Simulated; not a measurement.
# Ba2CaMoO6, a composed functional: a self-consistent calculation at fixed positions

Program: an electronic-structure code (development build), plane waves with its own PAW datasets. The cell is strained, with displaced atoms. It was generated, and needn't be a real material.

## Input

Lengths are in Å, energies in eV and positions fractional. Keys for the starting density, mixing and convergence are left out.

```yaml
crystal:
  lattice:
    - [0.066852, 4.204909, 4.209689]
    - [4.430147, 0.001202, 4.275339]
    - [4.487958, 4.32837, -0.056609]
  atoms:
    - { symbol: Ba, position: [0.236743, 0.22287, 0.249261] }
    - { symbol: Ba, position: [0.732992, 0.738184, 0.787543] }
    - { symbol: Ca, position: [0.996512, 0.004658, 0.010992] }
    - { symbol: Mo, position: [0.489839, 0.528147, 0.479443] }
    - { symbol: O, position: [0.734004, 0.253306, 0.27701] }
    - { symbol: O, position: [0.285203, 0.760914, 0.232609] }
    - { symbol: O, position: [0.225162, 0.747384, 0.708326] }
    - { symbol: O, position: [0.718535, 0.27607, 0.698715] }
    - { symbol: O, position: [0.344906, 0.248939, 0.66176] }
    - { symbol: O, position: [0.734404, 0.757338, 0.224172] }
kpoints:
  mp_grid: { grid: [4, 4, 4], shift: [0.0, 0.5, 0.0] }
magnetization:
  spin_polarized: false
scf:
  occupations: { method: fermi_dirac }
  lower_state_search: "off"
hamiltonian:
  pseudopotentials: { kind: paw }
  xc:
    exchange: { pbe: { weight: 1.0, kappa: 0.689, mu: 0.1093 } }
    correlation: pbesol
basis:
  ecutwfc: 420
```

## Result

- Free energy: -21736.3939 eV per cell, -2173.6394 eV per atom (its zero depends on the PAW datasets)
- Energy extrapolated to zero smearing: -21736.3937 eV per cell
- Valence electrons: 80
- k-points at the start of the run: 32
- Spin: not polarised

Electrons near each atom are the smooth valence density's integral over a sphere (radii in Å: Ba 1.40, Ca 1.40, Mo 1.40, O 0.95). The spheres may overlap, only waves up to 11 Å⁻¹ are summed, and the values aren't ionic charges.

| Atom | Electrons |
|---|---|
| Ba 1 | 7.33 |
| Ba 2 | 7.34 |
| Ca 3 | 8.72 |
| Mo 4 | 13.37 |
| O 5 | 5.59 |
| O 6 | 5.68 |
| O 7 | 5.60 |
| O 8 | 5.62 |
| O 9 | 5.65 |
| O 10 | 5.62 |

Long-wave Fourier components of the smooth valence density, as its integral over the cell times exp(-iG·r), in electrons:

| h k l | d, Å | Re | Im |
|---|---|---|---|
| 0 0 1 | 5.079 | -6.91 | -3.32 |
| 0 1 0 | 4.991 | -2.59 | 1.75 |
| 1 1 1 | 4.988 | -12.1 | -1.86 |
| 1 0 0 | 4.888 | -8.63 | 0.59 |
| 0 1 1 | 4.424 | 15.9 | 2.81 |
| 1 1 0 | 4.269 | 17.3 | -0.91 |
| 1 0 1 | 4.263 | 16.5 | 2.69 |
| 1 1 2 | 3.115 | 12.5 | -0.21 |
| 1 2 1 | 3.076 | 11.3 | -2.68 |
| 1 0 -1 | 3.068 | 13.7 | 3.24 |
| 0 1 -1 | 3.061 | 12.0 | 5.49 |
| 1 -1 0 | 3.027 | 10.4 | -2.11 |
| 2 1 1 | 2.974 | 11.9 | 4.82 |
| 0 1 2 | 2.677 | -3.32 | -3.41 |

This state isn't known to be the ground state.
